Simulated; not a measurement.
# Lu2Al2F8O4, a composed functional: a self-consistent calculation at fixed positions

Program: an electronic-structure code (development build), plane waves with its own PAW datasets. The cell is a known structure type with other elements put in, at an estimated volume, with no exact symmetry. It was generated, and needn't be a real material.

## Input

Lengths are in Å, energies in eV and positions fractional. Keys for the starting density, mixing and convergence are left out.

```yaml
crystal:
  lattice:
    - [5.22748444, 0.05351208, 0.02940431]
    - [-2.40368117, 6.54725133, 0.05365101]
    - [-0.60324992, -1.62926468, 6.9243739]
  atoms:
    - { symbol: Lu, position: [0.348952, 0.389997, 0.230285] }
    - { symbol: Lu, position: [0.631827, 0.614548, 0.766904] }
    - { symbol: Al, position: [0.990718, 0.828197, 0.336367] }
    - { symbol: Al, position: [0.002743, 0.165574, 0.668416] }
    - { symbol: F, position: [0.240587, 0.683181, 0.295328] }
    - { symbol: F, position: [0.786776, 0.316438, 0.708739] }
    - { symbol: F, position: [0.209437, 0.022981, 0.210648] }
    - { symbol: F, position: [0.802795, 0.980637, 0.788294] }
    - { symbol: F, position: [0.728536, 0.67612, 0.114984] }
    - { symbol: F, position: [0.274644, 0.340829, 0.884402] }
    - { symbol: F, position: [0.237033, 0.379626, 0.546618] }
    - { symbol: F, position: [0.745597, 0.630338, 0.45322] }
    - { symbol: O, position: [0.799883, 0.253402, 0.154446] }
    - { symbol: O, position: [0.213134, 0.750758, 0.841815] }
    - { symbol: O, position: [0.215189, 0.993144, 0.586228] }
    - { symbol: O, position: [0.787191, 0.011985, 0.415094] }
kpoints:
  mp_grid: { grid: [4, 3, 3], shift: [0.0, 0.0, 0.5] }
magnetization:
  spin_polarized: false
scf:
  occupations: { method: fermi_dirac }
  lower_state_search: "off"
hamiltonian:
  pseudopotentials: { kind: paw }
  xc: { exchange: { b88: 0.43, rpw86: 0.57 }, correlation: pbe }
basis:
  ecutwfc: 420
```

## Result

- Free energy: -39461.5400 eV per cell, -2466.3463 eV per atom (its zero depends on the PAW datasets)
- Energy extrapolated to zero smearing: -39461.3176 eV per cell
- Valence electrons: 136
- k-points at the start of the run: 19
- Spin: not polarised

Electrons near each atom are the smooth valence density's integral over a sphere (radii in Å: Lu 1.40, Al 1.40, F 0.96, O 0.95). The spheres may overlap, only waves up to 11 Å⁻¹ are summed, and the values aren't ionic charges.

| Atom | Electrons |
|---|---|
| Lu 1 | 22.49 |
| Lu 2 | 22.46 |
| Al 3 | 3.30 |
| Al 4 | 3.77 |
| F 5 | 6.72 |
| F 6 | 6.74 |
| F 7 | 6.71 |
| F 8 | 6.75 |
| F 9 | 6.73 |
| F 10 | 6.73 |
| F 11 | 6.73 |
| F 12 | 6.74 |
| O 13 | 5.24 |
| O 14 | 5.24 |
| O 15 | 5.48 |
| O 16 | 5.47 |

Long-wave Fourier components of the smooth valence density, as its integral over the cell times exp(-iG·r), in electrons:

| h k l | d, Å | Re | Im |
|---|---|---|---|
| 0 0 1 | 6.944 | -3.49 | 0.26 |
| 0 1 0 | 6.413 | -28.6 | 0.79 |
| 0 1 -1 | 5.326 | 9.18 | -0.47 |
| 1 0 0 | 4.869 | -14.0 | -1.95 |
| 1 -1 0 | 4.785 | 46.7 | 5.59 |
| 1 0 -1 | 4.306 | 23.1 | 0.30 |
| 0 1 1 | 4.270 | -18.7 | -0.25 |
| 1 -1 1 | 3.965 | 1.76 | -0.08 |
| 1 -1 -1 | 3.915 | 1.91 | -0.29 |
| 1 0 1 | 3.729 | -32.8 | -0.83 |
| 0 0 2 | 3.472 | -44.8 | -0.58 |
| 0 1 -2 | 3.377 | 32.9 | -0.21 |
| 1 1 0 | 3.346 | 5.47 | -1.10 |
| 1 1 -1 | 3.310 | -25.4 | -1.39 |

This state isn't known to be the ground state.
